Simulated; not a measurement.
# CCl4, PBE: a self-consistent calculation at fixed positions

Program: an electronic-structure code (development build), plane waves with its own PAW datasets. The system is an isolated atom, molecule or cluster in a periodic box.

## Input

Lengths are in Å, energies in eV and positions fractional. Keys for the starting density, mixing and convergence are left out.

```yaml
crystal:
  lattice:
    - [10.003037, 0.0, 0.0]
    - [0.0, 10.145687, 0.0]
    - [0.0, 0.0, 10.489022]
  atoms:
    - { symbol: C, position: [0.443156327, 0.466284397, 0.491195887] }
    - { symbol: Cl, position: [0.376125529, 0.629162828, 0.479448802] }
    - { symbol: Cl, position: [0.379124239, 0.370837172, 0.358698618] }
    - { symbol: Cl, position: [0.392898877, 0.387713448, 0.641301382] }
    - { symbol: Cl, position: [0.623874471, 0.473413526, 0.481034507] }
kpoints:
  mp_grid: { grid: [1, 1, 1], shift: [0.0, 0.0, 0.0] }
magnetization:
  spin_polarized: false
scf:
  occupations: { method: fermi_dirac }
  lower_state_search: "off"
hamiltonian:
  pseudopotentials: { kind: paw }
  xc: pbe
basis:
  ecutwfc: 420
```

## Result

- Free energy: -4569.5430 eV per cell, -913.9086 eV per atom (its zero depends on the PAW datasets)
- Energy extrapolated to zero smearing: -4569.5430 eV per cell
- Valence electrons: 32
- k-points at the start of the run: 1
- Spin: not polarised

Electrons near each atom are the smooth valence density's integral over a sphere (radii in Å: C 1.06, Cl 1.28). The spheres may overlap, only waves up to 11 Å⁻¹ are summed, and the values aren't ionic charges.

| Atom | Electrons |
|---|---|
| C 1 | 3.99 |
| Cl 2 | 6.30 |
| Cl 3 | 6.28 |
| Cl 4 | 6.25 |
| Cl 5 | 6.27 |

Long-wave Fourier components of the smooth valence density, as its integral over the cell times exp(-iG·r), in electrons:

| h k l | d, Å | Re | Im |
|---|---|---|---|
| 0 0 1 | 10.489 | -25.2 | -1.83 |
| 0 1 0 | 10.146 | -24.2 | -6.12 |
| 1 0 0 | 10.003 | -22.7 | -9.86 |
| 0 1 1 | 7.292 | 19.4 | 3.84 |
| 0 1 -1 | 7.292 | 19.3 | 1.61 |
| 1 0 1 | 7.239 | 17.5 | 7.35 |
| 1 0 -1 | 7.239 | 18.3 | 5.34 |
| 1 1 0 | 7.123 | 15.3 | 10.4 |
| 1 -1 0 | 7.123 | 19.2 | 1.19 |
| 1 1 1 | 5.893 | -14.1 | -6.19 |
| 1 1 -1 | 5.893 | -13.6 | -4.98 |
| 1 -1 1 | 5.893 | -13.7 | -1.85 |
| 1 -1 -1 | 5.893 | -14.0 | -0.69 |
| 0 0 2 | 5.245 | 11.5 | 3.02 |

This state isn't known to be the ground state.
